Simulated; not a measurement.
# PtLu, r2SCAN: a self-consistent calculation at fixed positions

Program: an electronic-structure code (development build), plane waves with its own PAW datasets. The cell is a known structure type with other elements put in, then strained and with its atoms displaced. It was generated, and needn't be a real material.

## Input

Lengths are in Å, energies in eV and positions fractional. Keys for the starting density, mixing and convergence are left out.

```yaml
crystal:
  lattice:
    - [3.508319, 0.08139, 0.126645]
    - [0.08139, 3.482133, 0.059515]
    - [0.126645, 0.059515, 3.380399]
  atoms:
    - { symbol: Pt, position: [0.503667, 0.464133, 0.503445] }
    - { symbol: Lu, position: [0.024934, 0.94243, 0.948629] }
kpoints:
  mp_grid: { grid: [5, 5, 5], shift: [0.0, 0.5, 0.0] }
magnetization:
  spin_polarized: false
scf:
  occupations: { method: fermi_dirac }
  lower_state_search: "off"
hamiltonian:
  pseudopotentials: { kind: paw }
  xc: r2scan
basis:
  ecutwfc: 500
```

## Result

- Free energy: -27283.0022 eV per cell, -13641.5011 eV per atom (its zero depends on the PAW datasets)
- Energy extrapolated to zero smearing: -27282.9818 eV per cell
- Valence electrons: 43
- k-points at the start of the run: 63
- Spin: not polarised

Electrons near each atom are the smooth valence density's integral over a sphere (radii in Å: Pt 1.40, Lu 1.40). The spheres may overlap, only waves up to 11 Å⁻¹ are summed, and the values aren't ionic charges.

| Atom | Electrons |
|---|---|
| Pt 1 | 17.05 |
| Lu 2 | 22.91 |

Long-wave Fourier components of the smooth valence density, as its integral over the cell times exp(-iG·r), in electrons:

| h k l | d, Å | Re | Im |
|---|---|---|---|
| 1 0 0 | 3.498 | 5.98 | -2.64 |
| 0 1 0 | 3.478 | 5.33 | 3.83 |
| 0 0 1 | 3.372 | 5.25 | 6.11 |
| 1 1 0 | 2.523 | 23.8 | 4.94 |
| 1 0 1 | 2.521 | 24.1 | 2.13 |
| 0 1 1 | 2.461 | 20.2 | 11.3 |
| 1 -1 0 | 2.413 | 21.1 | -9.41 |
| 0 1 -1 | 2.383 | 22.8 | 2.62 |
| 1 0 -1 | 2.345 | 21.0 | -6.68 |
| 1 1 1 | 2.098 | 4.71 | 5.43 |
| 1 -1 1 | 1.989 | 6.30 | -0.78 |
| 1 1 -1 | 1.951 | 6.35 | -2.77 |
| 1 -1 -1 | 1.937 | 2.37 | -7.75 |
| 2 0 0 | 1.749 | 15.1 | -3.52 |

This state isn't known to be the ground state.
